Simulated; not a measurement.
# C4Rb4Pd2, PBE: a self-consistent calculation at fixed positions

Program: an electronic-structure code (development build), plane waves with its own PAW datasets. The cell is strained, with displaced atoms. It was generated, and needn't be a real material.

## Input

Lengths are in Å, energies in eV and positions fractional. Keys for the starting density, mixing and convergence are left out.

```yaml
crystal:
  lattice:
    - [2.727903, 4.6309, -0.040406]
    - [-2.797056, 4.670826, -0.003915]
    - [-0.072038, -0.050515, 10.901872]
  atoms:
    - { symbol: C, position: [0.988251, 0.009158, 0.190153] }
    - { symbol: C, position: [0.004195, 0.987711, 0.693158] }
    - { symbol: C, position: [0.998064, 0.011455, 0.304757] }
    - { symbol: C, position: [0.005041, 0.990916, 0.814684] }
    - { symbol: Rb, position: [0.348784, 0.322769, 0.135504] }
    - { symbol: Rb, position: [0.345702, 0.331344, 0.634609] }
    - { symbol: Rb, position: [0.664632, 0.669692, 0.358082] }
    - { symbol: Rb, position: [0.675593, 0.666237, 0.864178] }
    - { symbol: Pd, position: [0.003185, 0.003987, 0.006762] }
    - { symbol: Pd, position: [0.004646, 0.990012, 0.494506] }
kpoints:
  mp_grid: { grid: [4, 4, 2], shift: [0.0, 0.5, 0.0] }
magnetization:
  spin_polarized: false
scf:
  occupations: { method: fermi_dirac }
  lower_state_search: "off"
hamiltonian:
  pseudopotentials: { kind: paw }
  xc: pbe
basis:
  ecutwfc: 420
```

## Result

- Free energy: -28018.2487 eV per cell, -2801.8249 eV per atom (its zero depends on the PAW datasets)
- Energy extrapolated to zero smearing: -28018.2486 eV per cell
- Valence electrons: 88
- k-points at the start of the run: 16
- Spin: not polarised

Electrons near each atom are the smooth valence density's integral over a sphere (radii in Å: C 1.06, Rb 1.40, Pd 1.40). The spheres may overlap, only waves up to 11 Å⁻¹ are summed, and the values aren't ionic charges.

| Atom | Electrons |
|---|---|
| C 1 | 4.30 |
| C 2 | 4.03 |
| C 3 | 4.26 |
| C 4 | 4.06 |
| Rb 5 | 7.47 |
| Rb 6 | 7.46 |
| Rb 7 | 7.46 |
| Rb 8 | 7.46 |
| Pd 9 | 17.47 |
| Pd 10 | 17.36 |

Long-wave Fourier components of the smooth valence density, as its integral over the cell times exp(-iG·r), in electrons:

| h k l | d, Å | Re | Im |
|---|---|---|---|
| 0 0 1 | 10.901 | 0.49 | -1.64 |
| 0 0 2 | 5.450 | 17.1 | -0.28 |
| 0 1 0 | 4.781 | 31.5 | 0.40 |
| 1 0 0 | 4.719 | 30.2 | 0.07 |
| 1 1 0 | 4.650 | 30.9 | 0.41 |
| 0 1 1 | 4.389 | -0.44 | -2.66 |
| 0 1 -1 | 4.367 | 1.02 | 0.15 |
| 1 0 -1 | 4.356 | -0.08 | 1.31 |
| 1 0 1 | 4.305 | 0.73 | -0.21 |
| 1 1 -1 | 4.292 | 0.53 | -0.08 |
| 1 1 1 | 4.263 | -0.77 | -2.36 |
| 0 0 3 | 3.634 | -0.09 | -2.17 |
| 0 1 2 | 3.606 | 1.80 | -0.29 |
| 1 0 -2 | 3.597 | 36.8 | -2.03 |

This state isn't known to be the ground state.
